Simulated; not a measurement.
# GaHSnBa, HSE06: a self-consistent calculation at fixed positions

Program: an electronic-structure code (development build), plane waves with its own PAW datasets. The cell matches entry 4124025 of the Crystallography Open Database, at 0.978 times its volume per atom.

## Input

Lengths are in Å, energies in eV and positions fractional. Keys for the starting density, mixing and convergence are left out.

```yaml
crystal:
  lattice:
    - [4.557607, 0.0, 0.0]
    - [-2.278804, 3.947005, 0.0]
    - [0.0, 0.0, 5.385767]
  atoms:
    - { symbol: Ga, position: [0.6667, 0.3333, 0.5877] }
    - { symbol: H, position: [0.6667, 0.3333, 0.9092] }
    - { symbol: Sn, position: [0.3333, 0.6667, 0.4594] }
    - { symbol: Ba, position: [0.0, 0.0, 0.0] }
kpoints:
  mp_grid: { grid: [3, 3, 2], shift: [0, 0, 0] }
magnetization:
  spin_polarized: false
scf:
  occupations: { method: fermi_dirac }
hamiltonian:
  pseudopotentials: { kind: paw }
  xc: hse06
basis:
  ecutwfc: 420
```

## Result

The hybrid ran on the mesh above. Its free energy and density were then corrected to a 5×5×4 mesh, by adding the change that a PBE run showed between the two meshes.

- Free energy: -15784.3436 eV per cell, -3946.0859 eV per atom (its zero depends on the PAW datasets)
- Valence electrons: 38
- k-points at the start of the run: 8
- Spin: not polarised

Electrons near each atom are the smooth valence density's integral over a sphere (radii in Å: Ga 1.40, H 0.66, Sn 1.40, Ba 1.40). The spheres may overlap, only waves up to 11 Å⁻¹ are summed, and the values aren't ionic charges.

| Atom | Electrons |
|---|---|
| Ga 1 | 12.09 |
| H 2 | 0.67 |
| Sn 3 | 12.35 |
| Ba 4 | 7.34 |

Long-wave Fourier components of the smooth valence density, as its integral over the cell times exp(-iG·r), in electrons:

| h k l | d, Å | Re | Im |
|---|---|---|---|
| 0 0 1 | 5.386 | -13.4 | 3.52 |
| 1 0 0 | 3.947 | -5.56 | 0.95 |
| 0 1 0 | 3.947 | -5.56 | -0.95 |
| 1 -1 0 | 3.947 | -5.57 | -0.95 |
| 0 1 1 | 3.184 | 18.1 | -2.37 |
| 0 1 -1 | 3.184 | 5.07 | 0.72 |
| 1 0 1 | 3.184 | 5.07 | -0.72 |
| 1 0 -1 | 3.184 | 18.1 | 2.37 |
| 1 -1 1 | 3.184 | 18.1 | -2.37 |
| 1 -1 -1 | 3.184 | 5.08 | 0.72 |
| 0 0 2 | 2.693 | 13.2 | -3.44 |
| 1 1 0 | 2.279 | 16.0 | 0.00 |
| 1 -2 0 | 2.279 | 16.0 | 0.00 |
| 2 -1 0 | 2.279 | 16.0 | 0.00 |

This state isn't known to be the ground state.
